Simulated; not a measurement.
# Te4Au2Cl2, PBEsol: a self-consistent calculation at fixed positions

Program: an electronic-structure code (development build), plane waves with its own PAW datasets. The cell is a known structure type with other elements put in, at an estimated volume, with no exact symmetry. It was generated, and needn't be a real material.

## Input

Lengths are in Å, energies in eV and positions fractional. Keys for the starting density, mixing and convergence are left out.

```yaml
crystal:
  lattice:
    - [3.88032646, 0.0040232, 0.03312154]
    - [1.93422472, -5.78565339, 0.02961023]
    - [-0.07228288, 0.01929379, -8.63885876]
  atoms:
    - { symbol: Te, position: [0.688323, 0.759675, 0.943596] }
    - { symbol: Te, position: [0.410902, 0.209287, 0.445231] }
    - { symbol: Te, position: [0.391003, 0.199155, 0.053543] }
    - { symbol: Te, position: [0.539654, 0.800875, 0.574712] }
    - { symbol: Au, position: [0.050363, 0.819386, 0.737668] }
    - { symbol: Au, position: [0.893607, 0.185953, 0.242128] }
    - { symbol: Cl, position: [0.829111, 0.347867, 0.800045] }
    - { symbol: Cl, position: [0.214876, 0.651588, 0.276298] }
kpoints:
  mp_grid: { grid: [5, 3, 2], shift: [0.5, 0.0, 0.5] }
magnetization:
  spin_polarized: false
scf:
  occupations: { method: fermi_dirac }
  lower_state_search: "off"
hamiltonian:
  pseudopotentials: { kind: paw }
  xc: pbesol
basis:
  ecutwfc: 420
```

## Result

- Free energy: -55741.4754 eV per cell, -6967.6844 eV per atom (its zero depends on the PAW datasets)
- Energy extrapolated to zero smearing: -55741.4520 eV per cell
- Valence electrons: 116
- k-points at the start of the run: 15
- Spin: not polarised

Electrons near each atom are the smooth valence density's integral over a sphere (radii in Å: Te 1.40, Au 1.40, Cl 1.28). The spheres may overlap, only waves up to 11 Å⁻¹ are summed, and the values aren't ionic charges.

| Atom | Electrons |
|---|---|
| Te 1 | 14.23 |
| Te 2 | 14.19 |
| Te 3 | 14.23 |
| Te 4 | 14.44 |
| Au 5 | 18.36 |
| Au 6 | 18.11 |
| Cl 7 | 6.19 |
| Cl 8 | 6.14 |

Long-wave Fourier components of the smooth valence density, as its integral over the cell times exp(-iG·r), in electrons:

| h k l | d, Å | Re | Im |
|---|---|---|---|
| 0 0 1 | 8.638 | 1.15 | 1.63 |
| 0 1 0 | 5.788 | 19.2 | 0.18 |
| 0 1 -1 | 4.818 | 34.7 | -2.85 |
| 0 1 1 | 4.798 | -40.1 | -2.30 |
| 0 0 2 | 4.319 | -3.60 | -0.89 |
| 1 0 0 | 3.681 | -5.67 | 3.85 |
| 1 1 0 | 3.676 | -7.15 | 3.39 |
| 0 1 -2 | 3.469 | -2.24 | 4.14 |
| 0 1 2 | 3.454 | 3.68 | -8.14 |
| 1 0 -1 | 3.404 | 9.68 | 5.35 |
| 1 1 -1 | 3.404 | -5.47 | 4.56 |
| 1 0 1 | 3.369 | 2.13 | 10.8 |
| 1 1 1 | 3.362 | -5.10 | -3.42 |
| 0 2 0 | 2.894 | -48.8 | -2.82 |

This state isn't known to be the ground state.
